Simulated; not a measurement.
# LiBr, B3LYP: a self-consistent calculation at fixed positions

Program: an electronic-structure code (development build), plane waves with its own PAW datasets. The cell is a known structure type with other elements put in, at an estimated volume. It was generated, and needn't be a real material.

## Input

Lengths are in Å, energies in eV and positions fractional. Keys for the starting density, mixing and convergence are left out.

```yaml
crystal:
  lattice:
    - [0.0, 2.704042, 2.704042]
    - [2.704042, 0.0, 2.704042]
    - [2.704042, 2.704042, 0.0]
  atoms:
    - { symbol: Li, position: [0.0, 0.0, 0.0] }
    - { symbol: Br, position: [0.5, 0.5, 0.5] }
kpoints:
  mp_grid: { grid: [4, 4, 4], shift: [0, 0, 0] }
magnetization:
  spin_polarized: false
scf:
  occupations: { method: fermi_dirac }
hamiltonian:
  pseudopotentials: { kind: paw }
  xc: b3lyp
basis:
  ecutwfc: 420
```

## Result

The hybrid ran on the mesh above. Its free energy and density were then corrected to a 6×6×6 mesh, by adding the change that a BLYP run showed between the two meshes.

- Free energy: -3002.6641 eV per cell, -1501.3321 eV per atom (its zero depends on the PAW datasets)
- Valence electrons: 10
- k-points at the start of the run: 8
- Spin: not polarised

Electrons near each atom are the smooth valence density's integral over a sphere (radii in Å: Li 1.40, Br 1.40). The spheres may overlap, only waves up to 11 Å⁻¹ are summed, and the values aren't ionic charges.

| Atom | Electrons |
|---|---|
| Li 1 | 2.59 |
| Br 2 | 6.19 |

Long-wave Fourier components of the smooth valence density, as its integral over the cell times exp(-iG·r), in electrons:

| h k l | d, Å | Re | Im |
|---|---|---|---|
| 0 1 0 | 3.122 | -1.28 | 0.00 |
| 1 0 0 | 3.122 | -1.28 | 0.00 |
| 1 1 1 | 3.122 | -1.28 | 0.00 |
| 0 0 1 | 3.122 | -1.28 | 0.00 |
| 0 1 1 | 2.704 | 4.05 | 0.00 |
| 1 0 1 | 2.704 | 4.05 | 0.00 |
| 1 1 0 | 2.704 | 4.05 | 0.00 |
| 1 1 2 | 1.912 | 2.01 | 0.00 |
| 1 -1 0 | 1.912 | 2.01 | 0.00 |
| 1 2 1 | 1.912 | 2.01 | 0.00 |
| 2 1 1 | 1.912 | 2.01 | 0.00 |
| 0 1 -1 | 1.912 | 2.01 | 0.00 |
| 1 0 -1 | 1.912 | 2.01 | 0.00 |
| 0 2 1 | 1.631 | 1.29 | 0.00 |

This state isn't known to be the ground state.
